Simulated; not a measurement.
# LaPb, PBE: a self-consistent calculation at fixed positions

Program: an electronic-structure code (development build), plane waves with its own PAW datasets. The cell is a known structure type with other elements put in, at an estimated volume. It was generated, and needn't be a real material.

## Input

Lengths are in Å, energies in eV and positions fractional. Keys for the starting density, mixing and convergence are left out.

```yaml
crystal:
  lattice:
    - [0.0, 3.217316, 3.217316]
    - [3.217316, 0.0, 3.217316]
    - [3.217316, 3.217316, 0.0]
  atoms:
    - { symbol: La, position: [0.0, 0.0, 0.0] }
    - { symbol: Pb, position: [0.5, 0.5, 0.5] }
kpoints:
  mp_grid: { grid: [5, 5, 5], shift: [0.0, 0.0, 0.0] }
magnetization:
  spin_polarized: false
scf:
  occupations: { method: fermi_dirac }
  lower_state_search: "off"
hamiltonian:
  pseudopotentials: { kind: paw }
  xc: pbe
basis:
  ecutwfc: 420
```

## Result

- Free energy: -18157.3617 eV per cell, -9078.6809 eV per atom (its zero depends on the PAW datasets)
- Energy extrapolated to zero smearing: -18157.3317 eV per cell
- Valence electrons: 25
- k-points at the start of the run: 10
- Spin: not polarised

Electrons near each atom are the smooth valence density's integral over a sphere (radii in Å: La 1.40, Pb 1.40). The spheres may overlap, only waves up to 11 Å⁻¹ are summed, and the values aren't ionic charges.

| Atom | Electrons |
|---|---|
| La 1 | 8.23 |
| Pb 2 | 12.23 |

Long-wave Fourier components of the smooth valence density, as its integral over the cell times exp(-iG·r), in electrons:

| h k l | d, Å | Re | Im |
|---|---|---|---|
| 0 1 0 | 3.715 | -3.70 | 0.00 |
| 1 0 0 | 3.715 | -3.70 | 0.00 |
| 1 1 1 | 3.715 | -3.70 | 0.00 |
| 0 0 1 | 3.715 | -3.70 | 0.00 |
| 0 1 1 | 3.217 | 12.4 | 0.00 |
| 1 0 1 | 3.217 | 12.4 | 0.00 |
| 1 1 0 | 3.217 | 12.4 | 0.00 |
| 0 1 -1 | 2.275 | 7.41 | 0.00 |
| 1 0 -1 | 2.275 | 7.41 | 0.00 |
| 1 1 2 | 2.275 | 7.41 | 0.00 |
| 1 2 1 | 2.275 | 7.41 | 0.00 |
| 1 -1 0 | 2.275 | 7.41 | 0.00 |
| 2 1 1 | 2.275 | 7.41 | 0.00 |
| 0 1 2 | 1.940 | -2.69 | 0.00 |

This state isn't known to be the ground state.
